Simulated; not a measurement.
# Sm2S4Li2, PBE: a self-consistent calculation at fixed positions

Program: an electronic-structure code (development build), plane waves with its own PAW datasets. The cell is a known structure type with other elements put in, at an estimated volume. It was generated, and needn't be a real material.

## Input

Lengths are in Å, energies in eV and positions fractional. Keys for the starting density, mixing and convergence are left out.

```yaml
crystal:
  lattice:
    - [1.91521918, 3.31725574, 0.0]
    - [-1.91521918, 3.31725574, 0.0]
    - [0.0, -4.42300104, 12.81017231]
  atoms:
    - { symbol: Sm, position: [0.0, 0.0, 0.0] }
    - { symbol: Sm, position: [0.0, 0.0, 0.5] }
    - { symbol: S, position: [0.25749, 0.25749, 0.386235] }
    - { symbol: S, position: [0.25749, 0.25749, 0.886235] }
    - { symbol: S, position: [0.74251, 0.74251, 0.113765] }
    - { symbol: S, position: [0.74251, 0.74251, 0.613765] }
    - { symbol: Li, position: [0.5, 0.5, 0.25] }
    - { symbol: Li, position: [0.5, 0.5, 0.75] }
kpoints:
  mp_grid: { grid: [6, 6, 2], shift: [0.5, 0.5, 0.5] }
magnetization:
  spin_polarized: true
scf:
  occupations: { method: fermi_dirac }
hamiltonian:
  pseudopotentials: { kind: paw }
  xc: pbe
basis:
  ecutwfc: 420
```

## Result

- Free energy: -20519.1542 eV per cell, -2564.8943 eV per atom (its zero depends on the PAW datasets)
- Energy extrapolated to zero smearing: -20518.9537 eV per cell
- Valence electrons: 62
- k-points at the start of the run: 21
- Spin: collinear
- Total spin moment of the cell: about 10.0 μB

Electrons near each atom are the smooth valence density's integral over a sphere (radii in Å: Sm 1.40, S 1.32, Li 1.40). The spheres may overlap, only waves up to 11 Å⁻¹ are summed, and the values aren't ionic charges. The spin moments are the program's own, from other spheres that don't overlap.

| Atom | Electrons | Spin moment, μB |
|---|---|---|
| Sm 1 | 13.91 | 5.13 |
| Sm 2 | 13.91 | 5.13 |
| S 3 | 5.46 | -0.12 |
| S 4 | 5.46 | -0.12 |
| S 5 | 5.46 | -0.12 |
| S 6 | 5.46 | -0.12 |
| Li 7 | 2.43 | -0.01 |
| Li 8 | 2.43 | -0.01 |

Long-wave Fourier components of the smooth valence density, as its integral over the cell times exp(-iG·r), in electrons:

| h k l | d, Å | Re | Im |
|---|---|---|---|
| 0 0 2 | 6.405 | 25.0 | 0.00 |
| 0 1 0 | 3.269 | 14.4 | 0.00 |
| 1 0 0 | 3.269 | 14.4 | 0.00 |
| 1 1 -2 | 3.269 | 14.4 | 0.00 |
| 0 0 4 | 3.203 | 10.8 | 0.00 |
| 0 1 -2 | 3.136 | 10.3 | 0.00 |
| 1 0 -2 | 3.136 | 10.3 | 0.00 |
| 1 1 0 | 3.136 | 10.3 | 0.00 |
| 0 1 2 | 2.730 | 28.0 | 0.00 |
| 1 0 2 | 2.730 | 28.0 | 0.00 |
| 1 1 -4 | 2.730 | 28.0 | 0.00 |
| 0 1 -4 | 2.511 | 9.16 | 0.00 |
| 1 0 -4 | 2.511 | 9.16 | 0.00 |
| 1 1 2 | 2.511 | 9.16 | 0.00 |

This state isn't known to be the ground state. An open f shell has many self-consistent states, and a run often ends in a higher one.
